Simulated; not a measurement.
# K2F6Co2, PBE: a self-consistent calculation at fixed positions

Program: an electronic-structure code (development build), plane waves with its own PAW datasets. The cell is strained, with displaced atoms. It was generated, and needn't be a real material.

## Input

Lengths are in Å, energies in eV and positions fractional. Keys for the starting density, mixing and convergence are left out.

```yaml
crystal:
  lattice:
    - [8.10107, 0.288294, 0.101253]
    - [0.144147, 4.204005, -0.05109]
    - [0.050626, -0.05109, 4.124313]
  atoms:
    - { symbol: K, position: [0.018145, 0.987878, 0.979857] }
    - { symbol: K, position: [0.514183, 0.992204, 0.956366] }
    - { symbol: F, position: [0.008918, 0.587617, 0.494084] }
    - { symbol: F, position: [0.501652, 0.48546, 0.489366] }
    - { symbol: F, position: [0.240463, 0.994988, 0.495972] }
    - { symbol: F, position: [0.785312, 0.967775, 0.504147] }
    - { symbol: F, position: [0.24636, 0.550993, 0.046647] }
    - { symbol: F, position: [0.7672, 0.506746, 0.017657] }
    - { symbol: Co, position: [0.245141, 0.465788, 0.473295] }
    - { symbol: Co, position: [0.722052, 0.531869, 0.545626] }
kpoints:
  mp_grid: { grid: [3, 4, 5], shift: [0.0, 0.5, 0.5] }
magnetization:
  spin_polarized: false
scf:
  occupations: { method: fermi_dirac }
  lower_state_search: "off"
hamiltonian:
  pseudopotentials: { kind: paw }
  xc: pbe
basis:
  ecutwfc: 420
```

## Result

- Free energy: -18179.7174 eV per cell, -1817.9717 eV per atom (its zero depends on the PAW datasets)
- Energy extrapolated to zero smearing: -18179.5639 eV per cell
- Valence electrons: 94
- k-points at the start of the run: 30
- Spin: not polarised

Electrons near each atom are the smooth valence density's integral over a sphere (radii in Å: K 1.40, F 0.96, Co 1.39). The spheres may overlap, only waves up to 11 Å⁻¹ are summed, and the values aren't ionic charges.

| Atom | Electrons |
|---|---|
| K 1 | 7.85 |
| K 2 | 7.81 |
| F 3 | 6.68 |
| F 4 | 6.73 |
| F 5 | 6.68 |
| F 6 | 6.67 |
| F 7 | 6.72 |
| F 8 | 6.67 |
| Co 9 | 16.84 |
| Co 10 | 16.69 |

Long-wave Fourier components of the smooth valence density, as its integral over the cell times exp(-iG·r), in electrons:

| h k l | d, Å | Re | Im |
|---|---|---|---|
| 1 0 0 | 8.084 | 0.57 | -0.93 |
| 0 1 0 | 4.195 | -26.2 | 7.02 |
| 0 0 1 | 4.122 | -27.7 | 1.03 |
| 2 0 0 | 4.042 | -26.4 | -6.10 |
| 1 1 0 | 3.836 | -1.05 | 3.36 |
| 1 0 1 | 3.712 | -6.39 | -0.52 |
| 1 0 -1 | 3.634 | 8.62 | 2.52 |
| 1 -1 0 | 3.621 | 8.33 | -3.88 |
| 2 1 0 | 3.019 | 24.5 | 4.49 |
| 0 1 -1 | 2.979 | 23.0 | -4.11 |
| 2 0 1 | 2.925 | 23.2 | 5.17 |
| 0 1 1 | 2.903 | 21.2 | 2.28 |
| 2 0 -1 | 2.849 | 19.9 | 0.59 |
| 1 1 -1 | 2.824 | -3.58 | -2.94 |

This state isn't known to be the ground state.
